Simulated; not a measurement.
# Cd2Pt6Se8, PBE: a self-consistent calculation at fixed positions

Program: an electronic-structure code (development build), plane waves with its own PAW datasets. The cell is a known structure type with other elements put in, then strained and with its atoms displaced. It was generated, and needn't be a real material.

## Input

Lengths are in Å, energies in eV and positions fractional. Keys for the starting density, mixing and convergence are left out.

```yaml
crystal:
  lattice:
    - [7.120142, -0.021507, -0.065126]
    - [-0.021507, 6.82816, -0.058783]
    - [-0.065126, -0.058783, 6.93903]
  atoms:
    - { symbol: Cd, position: [0.989822, 0.996844, 0.00771] }
    - { symbol: Cd, position: [0.499125, 0.510042, 0.50187] }
    - { symbol: Pt, position: [0.265989, 0.008274, 0.499563] }
    - { symbol: Pt, position: [0.499842, 0.750188, 0.987164] }
    - { symbol: Pt, position: [0.744317, 0.995305, 0.496928] }
    - { symbol: Pt, position: [0.515677, 0.254557, 0.001444] }
    - { symbol: Pt, position: [0.996841, 0.49031, 0.740469] }
    - { symbol: Pt, position: [0.995218, 0.494061, 0.262988] }
    - { symbol: Se, position: [0.249262, 0.262871, 0.245538] }
    - { symbol: Se, position: [0.264692, 0.765226, 0.73623] }
    - { symbol: Se, position: [0.749023, 0.748391, 0.253336] }
    - { symbol: Se, position: [0.751675, 0.242082, 0.758297] }
    - { symbol: Se, position: [0.734262, 0.746865, 0.747101] }
    - { symbol: Se, position: [0.74116, 0.245684, 0.262927] }
    - { symbol: Se, position: [0.255369, 0.265084, 0.750283] }
    - { symbol: Se, position: [0.249886, 0.743859, 0.251822] }
kpoints:
  mp_grid: { grid: [3, 3, 3], shift: [0.5, 0.0, 0.5] }
magnetization:
  spin_polarized: false
scf:
  occupations: { method: fermi_dirac }
  lower_state_search: "off"
hamiltonian:
  pseudopotentials: { kind: paw }
  xc: pbe
basis:
  ecutwfc: 420
```

## Result

- Free energy: -135402.5696 eV per cell, -8462.6606 eV per atom (its zero depends on the PAW datasets)
- Energy extrapolated to zero smearing: -135402.4997 eV per cell
- Valence electrons: 276
- k-points at the start of the run: 14
- Spin: not polarised

Electrons near each atom are the smooth valence density's integral over a sphere (radii in Å: Cd 1.40, Pt 1.40, Se 1.40). The spheres may overlap, only waves up to 11 Å⁻¹ are summed, and the values aren't ionic charges.

| Atom | Electrons |
|---|---|
| Cd 1 | 18.53 |
| Cd 2 | 18.58 |
| Pt 3 | 17.10 |
| Pt 4 | 17.05 |
| Pt 5 | 17.17 |
| Pt 6 | 17.04 |
| Pt 7 | 16.97 |
| Pt 8 | 17.05 |
| Se 9 | 15.17 |
| Se 10 | 15.24 |
| Se 11 | 15.24 |
| Se 12 | 15.26 |
| Se 13 | 15.23 |
| Se 14 | 15.30 |
| Se 15 | 15.20 |
| Se 16 | 15.14 |

Long-wave Fourier components of the smooth valence density, as its integral over the cell times exp(-iG·r), in electrons:

| h k l | d, Å | Re | Im |
|---|---|---|---|
| 1 0 0 | 7.119 | -6.16 | 3.49 |
| 0 0 1 | 6.937 | -4.38 | 0.13 |
| 0 1 0 | 6.827 | -1.45 | -0.37 |
| 1 0 -1 | 5.015 | 4.14 | 6.71 |
| 1 -1 0 | 4.943 | 2.35 | 6.58 |
| 1 0 1 | 4.923 | 4.92 | -1.66 |
| 1 1 0 | 4.912 | 2.95 | -1.15 |
| 0 1 -1 | 4.908 | 6.72 | -2.66 |
| 0 1 1 | 4.825 | 5.04 | -1.74 |
| 1 1 -1 | 4.057 | -0.74 | 3.00 |
| 1 -1 -1 | 4.027 | 5.89 | 0.18 |
| 1 -1 1 | 4.025 | 0.35 | -0.94 |
| 1 1 1 | 3.962 | 10.6 | 1.73 |
| 2 0 0 | 3.560 | -40.3 | 1.78 |

This state isn't known to be the ground state.
